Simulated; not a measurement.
# Y2Se6Ag2Ba2, r2SCAN: a self-consistent calculation at fixed positions

Program: an electronic-structure code (development build), plane waves with its own PAW datasets. The cell is strained, with displaced atoms. It was generated, and needn't be a real material.

## Input

Lengths are in Å, energies in eV and positions fractional. Keys for the starting density, mixing and convergence are left out.

```yaml
crystal:
  lattice:
    - [4.277687, -0.05397, 0.06432]
    - [2.228157, -7.064472, -0.003893]
    - [-0.161385, -0.054663, -10.635535]
  atoms:
    - { symbol: "Y", position: [0.018181, 0.959458, 0.994047] }
    - { symbol: "Y", position: [0.941287, 0.072713, 0.486714] }
    - { symbol: Se, position: [0.617503, 0.747689, 0.950488] }
    - { symbol: Se, position: [0.282218, 0.30522, 0.44872] }
    - { symbol: Se, position: [0.330404, 0.282136, 0.078732] }
    - { symbol: Se, position: [0.696869, 0.68913, 0.547402] }
    - { symbol: Ag, position: [0.589198, 0.935241, 0.734882] }
    - { symbol: Ag, position: [0.438697, 0.056628, 0.264555] }
    - { symbol: Se, position: [0.06499, 0.837259, 0.271921] }
    - { symbol: Se, position: [0.918936, 0.161373, 0.721484] }
    - { symbol: Ba, position: [0.300453, 0.47454, 0.753311] }
    - { symbol: Ba, position: [0.729238, 0.483283, 0.250942] }
kpoints:
  mp_grid: { grid: [5, 3, 2], shift: [0.0, 0.0, 0.5] }
magnetization:
  spin_polarized: false
scf:
  occupations: { method: fermi_dirac, width: 0.0258 }
  lower_state_search: "off"
hamiltonian:
  pseudopotentials: { kind: paw }
  xc: r2scan
basis:
  ecutwfc: 500
```

## Result

- Free energy: -67744.1035 eV per cell, -5645.3420 eV per atom (its zero depends on the PAW datasets)
- Energy extrapolated to zero smearing: -67744.1035 eV per cell
- Valence electrons: 176
- k-points at the start of the run: 15
- Spin: not polarised

Electrons near each atom are the smooth valence density's integral over a sphere (radii in Å: Y 1.40, Se 1.40, Ag 1.40, Ba 1.40). The spheres may overlap, only waves up to 11 Å⁻¹ are summed, and the values aren't ionic charges.

| Atom | Electrons |
|---|---|
| Y 1 | 8.78 |
| Y 2 | 8.91 |
| Se 3 | 15.25 |
| Se 4 | 15.25 |
| Se 5 | 15.13 |
| Se 6 | 15.01 |
| Ag 7 | 18.14 |
| Ag 8 | 18.22 |
| Se 9 | 15.18 |
| Se 10 | 15.31 |
| Ba 11 | 7.36 |
| Ba 12 | 7.39 |

Long-wave Fourier components of the smooth valence density, as its integral over the cell times exp(-iG·r), in electrons:

| h k l | d, Å | Re | Im |
|---|---|---|---|
| 0 0 1 | 10.631 | -9.34 | -3.58 |
| 0 1 0 | 7.035 | 35.7 | -2.76 |
| 0 1 1 | 5.897 | -5.43 | 8.21 |
| 0 1 -1 | 5.838 | 9.90 | 6.74 |
| 0 0 2 | 5.316 | -14.1 | -2.07 |
| 0 1 2 | 4.263 | -34.6 | 5.83 |
| 0 1 -2 | 4.219 | -17.6 | 0.04 |
| 1 1 0 | 4.120 | -31.5 | 0.46 |
| 1 0 0 | 4.062 | -15.3 | 2.37 |
| 1 1 -1 | 3.876 | -9.86 | -1.29 |
| 1 0 -1 | 3.835 | 21.0 | -4.19 |
| 1 1 1 | 3.808 | 14.2 | 4.16 |
| 1 0 1 | 3.754 | -38.1 | -6.10 |
| 0 0 3 | 3.544 | 12.6 | -2.97 |

This state isn't known to be the ground state.
